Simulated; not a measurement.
# O6RuGe2, r2SCAN: a self-consistent calculation at fixed positions

Program: an electronic-structure code (development build), plane waves with its own PAW datasets. The cell is a crystal's, with a point defect. It was generated, and needn't be a real material.

## Input

Lengths are in Å, energies in eV and positions fractional. Keys for the starting density, mixing and convergence are left out.

```yaml
crystal:
  lattice:
    - [-0.022625, 3.810011, 3.847945]
    - [3.749297, 0.013005, 3.812316]
    - [3.80364, 3.828724, -0.041337]
  atoms:
    - { symbol: O, position: [0.759806, 0.269883, 0.234579] }
    - { symbol: O, position: [0.262023, 0.727088, 0.273981] }
    - { symbol: O, position: [0.267669, 0.734888, 0.735472] }
    - { symbol: O, position: [0.738089, 0.256645, 0.756988] }
    - { symbol: O, position: [0.2425, 0.277029, 0.747911] }
    - { symbol: O, position: [0.784353, 0.698636, 0.243683] }
    - { symbol: Ru, position: [0.483564, 0.500935, 0.506832] }
    - { symbol: Ge, position: [0.213011, 0.222931, 0.296092] }
    - { symbol: Ge, position: [0.762324, 0.771501, 0.724626] }
kpoints:
  mp_grid: { grid: [4, 4, 4], shift: [0.0, 0.0, 0.5] }
magnetization:
  spin_polarized: false
scf:
  occupations: { method: cold, width: 0.0524 }
  lower_state_search: "off"
hamiltonian:
  pseudopotentials: { kind: paw }
  xc: r2scan
total_charge: 1
basis:
  ecutwfc: 500
```

## Result

- Free energy: -17901.0759 eV per cell, -1989.0084 eV per atom (its zero depends on the PAW datasets)
- Energy extrapolated to zero smearing: -17901.0767 eV per cell
- Valence electrons: 79
- k-points at the start of the run: 32
- Spin: not polarised

Electrons near each atom are the smooth valence density's integral over a sphere (radii in Å: O 0.95, Ru 1.40, Ge 1.40). The spheres may overlap, only waves up to 11 Å⁻¹ are summed, and the values aren't ionic charges.

| Atom | Electrons |
|---|---|
| O 1 | 5.49 |
| O 2 | 5.66 |
| O 3 | 5.63 |
| O 4 | 5.50 |
| O 5 | 5.60 |
| O 6 | 5.48 |
| Ru 7 | 17.07 |
| Ge 8 | 12.07 |
| Ge 9 | 12.01 |

Long-wave Fourier components of the smooth valence density, as its integral over the cell times exp(-iG·r), in electrons:

| h k l | d, Å | Re | Im |
|---|---|---|---|
| 0 0 1 | 4.451 | -17.3 | 0.91 |
| 1 0 0 | 4.422 | -8.09 | -1.04 |
| 1 1 1 | 4.388 | -16.2 | -0.65 |
| 0 1 0 | 4.367 | -13.1 | -0.16 |
| 1 1 0 | 3.850 | 1.02 | -1.26 |
| 1 0 1 | 3.813 | 0.04 | 0.88 |
| 0 1 1 | 3.787 | -0.24 | 0.21 |
| 1 0 -1 | 2.728 | 17.0 | 6.79 |
| 0 1 -1 | 2.711 | 17.2 | -0.81 |
| 2 1 1 | 2.707 | 17.5 | 3.33 |
| 1 1 2 | 2.698 | 18.0 | 0.30 |
| 1 -1 0 | 2.676 | 17.4 | 1.73 |
| 1 2 1 | 2.673 | 18.2 | 0.73 |
| 1 1 -1 | 2.332 | 2.01 | 0.06 |

This state isn't known to be the ground state.
